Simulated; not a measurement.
# Ir4B4Cu4, PBE: a self-consistent calculation at fixed positions

Program: an electronic-structure code (development build), plane waves with its own PAW datasets. The cell is strained, with displaced atoms. It was generated, and needn't be a real material.

## Input

Lengths are in Å, energies in eV and positions fractional. Keys for the starting density, mixing and convergence are left out.

```yaml
crystal:
  lattice:
    - [-0.001521, 4.294371, 3.220539]
    - [-0.138452, -4.429415, 3.402348]
    - [5.171012, 0.145676, -3.418997]
  atoms:
    - { symbol: Ir, position: [0.698272, 0.639827, 0.28251] }
    - { symbol: Ir, position: [0.340731, 0.384818, 0.755329] }
    - { symbol: Ir, position: [0.149216, 0.574543, 0.208739] }
    - { symbol: Ir, position: [0.331883, 0.862176, 0.76524] }
    - { symbol: B, position: [0.765004, 0.326589, 0.970541] }
    - { symbol: B, position: [0.318152, 0.717938, 0.989728] }
    - { symbol: B, position: [0.436962, 0.525321, 0.494122] }
    - { symbol: B, position: [0.075014, 0.952921, 0.495381] }
    - { symbol: Cu, position: [0.845786, 0.550537, 0.729408] }
    - { symbol: Cu, position: [0.80159, 0.133139, 0.231953] }
    - { symbol: Cu, position: [0.908046, 0.129542, 0.772787] }
    - { symbol: Cu, position: [0.292353, 0.090708, 0.242277] }
kpoints:
  mp_grid: { grid: [4, 4, 4], shift: [0.0, 0.0, 0.0] }
magnetization:
  spin_polarized: false
scf:
  occupations: { method: fermi_dirac }
  lower_state_search: "off"
hamiltonian:
  pseudopotentials: { kind: paw }
  xc: pbe
basis:
  ecutwfc: 420
```

## Result

- Free energy: -74864.1014 eV per cell, -6238.6751 eV per atom (its zero depends on the PAW datasets)
- Energy extrapolated to zero smearing: -74864.0541 eV per cell
- Valence electrons: 156
- k-points at the start of the run: 36
- Spin: not polarised

Electrons near each atom are the smooth valence density's integral over a sphere (radii in Å: Ir 1.40, B 1.15, Cu 1.40). The spheres may overlap, only waves up to 11 Å⁻¹ are summed, and the values aren't ionic charges.

| Atom | Electrons |
|---|---|
| Ir 1 | 16.26 |
| Ir 2 | 16.46 |
| Ir 3 | 16.59 |
| Ir 4 | 16.37 |
| B 5 | 3.56 |
| B 6 | 3.75 |
| B 7 | 3.01 |
| B 8 | 3.46 |
| Cu 9 | 18.71 |
| Cu 10 | 18.50 |
| Cu 11 | 19.09 |
| Cu 12 | 18.66 |

Long-wave Fourier components of the smooth valence density, as its integral over the cell times exp(-iG·r), in electrons:

| h k l | d, Å | Re | Im |
|---|---|---|---|
| 0 0 1 | 5.096 | 5.52 | 0.92 |
| 0 1 -1 | 4.859 | 2.98 | 6.37 |
| 0 1 0 | 4.655 | -2.40 | -9.59 |
| 1 0 -1 | 4.638 | 1.16 | -9.54 |
| 1 0 0 | 4.583 | 13.6 | 0.17 |
| 1 -1 0 | 4.358 | -4.96 | 1.45 |
| 1 -1 1 | 3.362 | -11.9 | 7.58 |
| 1 1 -1 | 3.307 | -3.94 | -6.21 |
| 1 -1 -1 | 3.264 | -8.38 | 7.23 |
| 0 1 -2 | 2.941 | -3.56 | 7.85 |
| 1 0 -2 | 2.858 | -9.78 | -0.24 |
| 1 1 -2 | 2.828 | -4.03 | 8.35 |
| 1 0 1 | 2.820 | -0.26 | 3.59 |
| 0 1 1 | 2.807 | 1.46 | -16.2 |

This state isn't known to be the ground state.
